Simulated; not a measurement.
# Ag2Mn4, PBE: a self-consistent calculation at fixed positions

Program: an electronic-structure code (development build), plane waves with its own PAW datasets. The cell is a known structure type with other elements put in, then strained and with its atoms displaced. It was generated, and needn't be a real material.

## Input

Lengths are in Å, energies in eV and positions fractional. Keys for the starting density, mixing and convergence are left out.

```yaml
crystal:
  lattice:
    - [0.028222, 3.549015, 3.429893]
    - [3.605869, -0.013328, 3.471443]
    - [3.413145, 3.39784, 0.179397]
  atoms:
    - { symbol: Ag, position: [0.008738, 0.040563, 0.992057] }
    - { symbol: Ag, position: [0.219943, 0.268856, 0.262685] }
    - { symbol: Mn, position: [0.710148, 0.587333, 0.595211] }
    - { symbol: Mn, position: [0.07624, 0.698778, 0.630741] }
    - { symbol: Mn, position: [0.57964, 0.599094, 0.144408] }
    - { symbol: Mn, position: [0.60681, 0.120734, 0.623775] }
kpoints:
  mp_grid: { grid: [5, 5, 5], shift: [0.5, 0.5, 0.0] }
magnetization:
  spin_polarized: false
scf:
  occupations: { method: fermi_dirac }
  lower_state_search: "off"
hamiltonian:
  pseudopotentials: { kind: paw }
  xc: pbe
basis:
  ecutwfc: 420
```

## Result

- Free energy: -30772.3188 eV per cell, -5128.7198 eV per atom (its zero depends on the PAW datasets)
- Energy extrapolated to zero smearing: -30772.1425 eV per cell
- Valence electrons: 98
- k-points at the start of the run: 63
- Spin: not polarised

Electrons near each atom are the smooth valence density's integral over a sphere (radii in Å: Ag 1.40, Mn 1.40). The spheres may overlap, only waves up to 11 Å⁻¹ are summed, and the values aren't ionic charges.

| Atom | Electrons |
|---|---|
| Ag 1 | 18.30 |
| Ag 2 | 18.29 |
| Mn 3 | 14.89 |
| Mn 4 | 14.94 |
| Mn 5 | 14.94 |
| Mn 6 | 14.91 |

Long-wave Fourier components of the smooth valence density, as its integral over the cell times exp(-iG·r), in electrons:

| h k l | d, Å | Re | Im |
|---|---|---|---|
| 0 1 0 | 4.066 | -2.48 | -2.13 |
| 1 1 1 | 4.053 | 1.49 | -8.68 |
| 1 0 0 | 4.001 | 5.40 | 3.98 |
| 0 0 1 | 3.775 | -5.55 | 0.47 |
| 0 1 1 | 3.487 | -1.66 | 2.29 |
| 1 0 1 | 3.475 | -7.31 | -1.37 |
| 1 1 0 | 3.354 | 1.10 | -3.75 |
| 1 -1 0 | 2.524 | 21.1 | -7.06 |
| 1 2 1 | 2.501 | 17.4 | -10.7 |
| 2 1 1 | 2.466 | 20.6 | 10.5 |
| 1 1 2 | 2.403 | 20.4 | -6.06 |
| 0 1 -1 | 2.363 | 19.5 | -9.26 |
| 1 0 -1 | 2.341 | 18.9 | -9.56 |
| 0 2 1 | 2.155 | 20.8 | 10.4 |

This state isn't known to be the ground state.
